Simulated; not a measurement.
# As3, PBE: a self-consistent calculation at fixed positions

Program: an electronic-structure code (development build), plane waves with its own PAW datasets. The cell is a crystal's, with a point defect. It was generated, and needn't be a real material.

## Input

Lengths are in Å, energies in eV and positions fractional. Keys for the starting density, mixing and convergence are left out.

```yaml
crystal:
  lattice:
    - [6.20378, 3.358311, 0.097148]
    - [-2.023798, 3.281877, -0.037085]
    - [0.038163, -2.204311, 3.350174]
  atoms:
    - { symbol: As, position: [0.478173, 0.45576, 0.958022] }
    - { symbol: As, position: [0.244037, 0.744753, 0.530071] }
    - { symbol: As, position: [0.775832, 0.271905, 0.524048] }
kpoints:
  mp_grid: { grid: [3, 5, 5], shift: [0.0, 0.5, 0.5] }
magnetization:
  spin_polarized: false
scf:
  occupations: { method: fermi_dirac }
  lower_state_search: "off"
hamiltonian:
  pseudopotentials: { kind: paw }
  xc: pbe
basis:
  ecutwfc: 420
```

## Result

- Free energy: -14566.2466 eV per cell, -4855.4155 eV per atom (its zero depends on the PAW datasets)
- Energy extrapolated to zero smearing: -14566.1891 eV per cell
- Valence electrons: 45
- k-points at the start of the run: 38
- Spin: not polarised

Electrons near each atom are the smooth valence density's integral over a sphere (radii in Å: As 1.40). The spheres may overlap, only waves up to 11 Å⁻¹ are summed, and the values aren't ionic charges.

| Atom | Electrons |
|---|---|
| As 1 | 13.72 |
| As 2 | 13.64 |
| As 3 | 13.47 |

Long-wave Fourier components of the smooth valence density, as its integral over the cell times exp(-iG·r), in electrons:

| h k l | d, Å | Re | Im |
|---|---|---|---|
| 1 0 0 | 6.703 | -10.7 | -2.02 |
| 1 0 -1 | 3.447 | -13.3 | 1.12 |
| 0 1 -1 | 3.364 | -8.48 | 0.07 |
| 2 0 0 | 3.352 | -10.4 | 5.49 |
| 0 0 1 | 3.346 | -10.7 | 6.38 |
| 0 1 0 | 3.310 | -12.0 | -2.77 |
| 1 -1 0 | 3.241 | -10.5 | -1.25 |
| 1 1 -1 | 3.138 | -9.86 | 0.44 |
| 1 -1 1 | 2.890 | 28.7 | -2.26 |
| 2 0 -1 | 2.845 | 28.3 | 0.96 |
| 1 1 0 | 2.754 | 26.9 | 1.71 |
| 1 0 1 | 2.683 | -9.90 | -3.23 |
| 2 -1 0 | 2.638 | -11.1 | 0.22 |
| 2 1 -1 | 2.506 | -13.6 | -2.43 |

This state isn't known to be the ground state.
